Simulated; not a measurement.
# Si7Li8Ga8, a composed functional: a self-consistent calculation at fixed positions

Program: an electronic-structure code (development build), plane waves with its own PAW datasets. The cell is a crystal's, with a point defect. It was generated, and needn't be a real material.

## Input

Lengths are in Å, energies in eV and positions fractional. Keys for the starting density, mixing and convergence are left out.

```yaml
crystal:
  lattice:
    - [-5.964183, -0.016803, 0.05359]
    - [-3.02569, -6.059613, 3.059161]
    - [-3.045673, 6.265699, 9.569671]
  atoms:
    - { symbol: Si, position: [0.380488, 0.875018, 0.37547] }
    - { symbol: Si, position: [0.879142, 0.379339, 0.87247] }
    - { symbol: Si, position: [0.493973, 0.994311, 0.000228] }
    - { symbol: Si, position: [0.113489, 0.621406, 0.129284] }
    - { symbol: Si, position: [0.743034, 0.247135, 0.249069] }
    - { symbol: Si, position: [0.995854, 0.50096, 0.500608] }
    - { symbol: Si, position: [0.633951, 0.117496, 0.626013] }
    - { symbol: Li, position: [0.006442, 0.995652, 0.998974] }
    - { symbol: Li, position: [0.508165, 0.495306, 0.504475] }
    - { symbol: Li, position: [0.744155, 0.750677, 0.755163] }
    - { symbol: Li, position: [0.621985, 0.623919, 0.122426] }
    - { symbol: Li, position: [0.258318, 0.24822, 0.250805] }
    - { symbol: Li, position: [0.8718, 0.883462, 0.379588] }
    - { symbol: Li, position: [0.124056, 0.127814, 0.626619] }
    - { symbol: Li, position: [0.379109, 0.374044, 0.871598] }
    - { symbol: Ga, position: [0.691088, 0.934741, 0.187685] }
    - { symbol: Ga, position: [0.197682, 0.435405, 0.68156] }
    - { symbol: Ga, position: [0.429442, 0.690766, 0.937309] }
    - { symbol: Ga, position: [0.30871, 0.567351, 0.317361] }
    - { symbol: Ga, position: [0.933172, 0.19216, 0.436296] }
    - { symbol: Ga, position: [0.561135, 0.810016, 0.564469] }
    - { symbol: Ga, position: [0.812667, 0.066116, 0.813825] }
    - { symbol: Ga, position: [0.068049, 0.30938, 0.060862] }
kpoints:
  mp_grid: { grid: [4, 3, 2], shift: [0.0, 0.5, 0.0] }
magnetization:
  spin_polarized: false
scf:
  occupations: { method: fermi_dirac, width: 0.0123 }
  lower_state_search: "off"
hamiltonian:
  pseudopotentials: { kind: paw }
  xc: { exchange: rpw86, correlation: pbe }
basis:
  ecutwfc: 420
```

## Result

- Free energy: -36691.7322 eV per cell, -1595.2927 eV per atom (its zero depends on the PAW datasets)
- Energy extrapolated to zero smearing: -36691.7303 eV per cell
- Valence electrons: 156
- k-points at the start of the run: 14
- Spin: not polarised

Electrons near each atom are the smooth valence density's integral over a sphere (radii in Å: Si 1.40, Li 1.40, Ga 1.40). The spheres may overlap, only waves up to 11 Å⁻¹ are summed, and the values aren't ionic charges.

| Atom | Electrons |
|---|---|
| Si 1 | 3.13 |
| Si 2 | 3.10 |
| Si 3 | 3.13 |
| Si 4 | 3.13 |
| Si 5 | 3.13 |
| Si 6 | 3.15 |
| Si 7 | 3.13 |
| Li 8 | 2.69 |
| Li 9 | 2.72 |
| Li 10 | 2.63 |
| Li 11 | 2.67 |
| Li 12 | 2.68 |
| Li 13 | 2.70 |
| Li 14 | 2.67 |
| Li 15 | 2.67 |
| Ga 16 | 12.11 |
| Ga 17 | 12.01 |
| Ga 18 | 12.03 |
| Ga 19 | 12.08 |
| Ga 20 | 12.09 |
| Ga 21 | 12.03 |
| Ga 22 | 11.98 |
| Ga 23 | 12.09 |

Long-wave Fourier components of the smooth valence density, as its integral over the cell times exp(-iG·r), in electrons:

| h k l | d, Å | Re | Im |
|---|---|---|---|
| 0 0 1 | 11.342 | -0.61 | -3.27 |
| 0 1 0 | 6.722 | 0.11 | -2.89 |
| 0 1 -1 | 6.104 | -1.88 | 0.42 |
| 0 0 2 | 5.671 | 3.68 | 0.18 |
| 0 1 1 | 5.507 | 4.31 | 0.03 |
| 1 1 0 | 5.371 | -1.93 | 0.18 |
| 1 0 1 | 5.346 | -1.63 | -1.36 |
| 1 1 1 | 5.285 | 0.06 | -2.25 |
| 1 0 0 | 5.205 | -0.48 | 1.89 |
| 0 1 -2 | 4.608 | -0.89 | 1.90 |
| 1 0 2 | 4.535 | 0.32 | -2.71 |
| 1 1 -1 | 4.514 | -0.62 | 1.01 |
| 1 1 2 | 4.364 | 2.19 | 1.04 |
| 1 0 -1 | 4.288 | 2.07 | 0.51 |

This state isn't known to be the ground state.
